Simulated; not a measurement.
# WC, a composed functional: a self-consistent calculation at fixed positions

Program: an electronic-structure code (development build), plane waves with its own PAW datasets. The cell matches entry 2102277 of the Crystallography Open Database, at 1.038 times its volume per atom.

## Input

Lengths are in Å, energies in eV and positions fractional. Keys for the starting density, mixing and convergence are left out.

```yaml
crystal:
  lattice:
    - [2.9279735, 0.0, 0.0]
    - [-1.46398675, 2.53570039, 0.0]
    - [0.0, 0.0, 2.86539612]
  atoms:
    - { symbol: W, position: [0.0, 0.0, 0.0] }
    - { symbol: C, position: [0.66667, 0.33333, 0.5] }
kpoints:
  mp_grid: { grid: [7, 7, 6], shift: [0.0, 0.0, 0.0] }
magnetization:
  spin_polarized: false
scf:
  occupations: { method: gaussian, width: 0.2094 }
  lower_state_search: "off"
hamiltonian:
  pseudopotentials: { kind: paw }
  xc: { exchange: { rpw86: 0.84, b88: 0.16 }, correlation: pbe }
basis:
  ecutwfc: 420
```

## Result

- Free energy: -10706.4677 eV per cell, -5353.2339 eV per atom (its zero depends on the PAW datasets)
- Energy extrapolated to zero smearing: -10706.4632 eV per cell
- Valence electrons: 18
- k-points at the start of the run: 32
- Spin: not polarised

Electrons near each atom are the smooth valence density's integral over a sphere (radii in Å: W 1.40, C 1.06). The spheres may overlap, only waves up to 11 Å⁻¹ are summed, and the values aren't ionic charges.

| Atom | Electrons |
|---|---|
| W 1 | 12.87 |
| C 2 | 4.07 |

Long-wave Fourier components of the smooth valence density, as its integral over the cell times exp(-iG·r), in electrons:

| h k l | d, Å | Re | Im |
|---|---|---|---|
| 0 0 1 | 2.865 | 4.65 | 0.00 |
| 1 0 0 | 2.536 | 4.88 | 1.65 |
| 1 -1 0 | 2.536 | 4.88 | -1.65 |
| 0 1 0 | 2.536 | 4.88 | -1.65 |
| 0 1 1 | 1.899 | 4.00 | 0.96 |
| 0 1 -1 | 1.899 | 4.00 | 0.96 |
| 1 0 1 | 1.899 | 4.00 | -0.96 |
| 1 0 -1 | 1.899 | 4.00 | -0.96 |
| 1 -1 1 | 1.899 | 4.00 | 0.96 |
| 1 -1 -1 | 1.899 | 4.00 | 0.96 |
| 1 1 0 | 1.464 | 2.12 | 0.00 |
| 1 -2 0 | 1.464 | 2.12 | 0.00 |
| 2 -1 0 | 1.464 | 2.12 | 0.00 |
| 0 0 2 | 1.433 | 1.95 | 0.00 |

This state isn't known to be the ground state.
